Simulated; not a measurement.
# Hf10Ga6, r2SCAN: a self-consistent calculation at fixed positions

Program: an electronic-structure code (development build), plane waves with its own PAW datasets. The cell is strained, with displaced atoms. It was generated, and needn't be a real material.

## Input

Lengths are in Å, energies in eV and positions fractional. Keys for the starting density, mixing and convergence are left out.

```yaml
crystal:
  lattice:
    - [3.977434, 6.69295, -0.00053]
    - [-4.328069, 6.89539, 0.047052]
    - [-0.033927, 0.019151, 5.581399]
  atoms:
    - { symbol: Hf, position: [0.336752, 0.332777, 0.018056] }
    - { symbol: Hf, position: [0.662802, 0.654071, 0.507427] }
    - { symbol: Hf, position: [0.674448, 0.659572, 0.98619] }
    - { symbol: Hf, position: [0.32319, 0.336317, 0.498119] }
    - { symbol: Ga, position: [0.598471, 0.39053, 0.24823] }
    - { symbol: Ga, position: [0.619912, 0.010342, 0.765702] }
    - { symbol: Ga, position: [0.00566, 0.607136, 0.249453] }
    - { symbol: Ga, position: [0.404798, 0.599508, 0.742483] }
    - { symbol: Ga, position: [0.390025, 0.004508, 0.249561] }
    - { symbol: Ga, position: [0.003094, 0.385693, 0.73471] }
    - { symbol: Hf, position: [0.238548, 0.759541, 0.240463] }
    - { symbol: Hf, position: [0.261608, 0.98625, 0.756338] }
    - { symbol: Hf, position: [0.988009, 0.253362, 0.25934] }
    - { symbol: Hf, position: [0.756823, 0.242327, 0.75483] }
    - { symbol: Hf, position: [0.744027, 0.997649, 0.243869] }
    - { symbol: Hf, position: [0.006952, 0.743186, 0.735038] }
kpoints:
  mp_grid: { grid: [3, 3, 3], shift: [0.5, 0.0, 0.0] }
magnetization:
  spin_polarized: false
scf:
  occupations: { method: fermi_dirac }
  lower_state_search: "off"
hamiltonian:
  pseudopotentials: { kind: paw }
  xc: r2scan
basis:
  ecutwfc: 500
```

## Result

- Free energy: -180079.0646 eV per cell, -11254.9415 eV per atom (its zero depends on the PAW datasets)
- Energy extrapolated to zero smearing: -180078.8975 eV per cell
- Valence electrons: 338
- k-points at the start of the run: 14
- Spin: not polarised

Electrons near each atom are the smooth valence density's integral over a sphere (radii in Å: Hf 1.40, Ga 1.40). The spheres may overlap, only waves up to 11 Å⁻¹ are summed, and the values aren't ionic charges.

| Atom | Electrons |
|---|---|
| Hf 1 | 24.10 |
| Hf 2 | 24.12 |
| Hf 3 | 24.06 |
| Hf 4 | 24.12 |
| Ga 5 | 12.48 |
| Ga 6 | 12.42 |
| Ga 7 | 12.45 |
| Ga 8 | 12.50 |
| Ga 9 | 12.40 |
| Ga 10 | 12.45 |
| Hf 11 | 23.84 |
| Hf 12 | 23.74 |
| Hf 13 | 23.81 |
| Hf 14 | 23.90 |
| Hf 15 | 23.78 |
| Hf 16 | 23.80 |

Long-wave Fourier components of the smooth valence density, as its integral over the cell times exp(-iG·r), in electrons:

| h k l | d, Å | Re | Im |
|---|---|---|---|
| 0 1 0 | 7.243 | -15.5 | -1.15 |
| 1 0 0 | 6.927 | -12.3 | 0.76 |
| 1 1 0 | 6.788 | -10.1 | 0.99 |
| 0 0 1 | 5.581 | -0.16 | 0.04 |
| 0 1 1 | 4.450 | 0.06 | -0.68 |
| 0 1 -1 | 4.392 | 10.3 | 1.60 |
| 1 0 -1 | 4.359 | -0.47 | 3.17 |
| 1 0 1 | 4.332 | -9.12 | 1.07 |
| 1 1 1 | 4.325 | 6.14 | 3.79 |
| 1 1 -1 | 4.297 | -4.84 | 0.94 |
| 1 -1 0 | 4.149 | 7.78 | -2.17 |
| 1 2 0 | 4.059 | 15.9 | 4.47 |
| 2 1 0 | 3.892 | 15.1 | 2.58 |
| 0 2 0 | 3.621 | -44.1 | 0.30 |

This state isn't known to be the ground state.
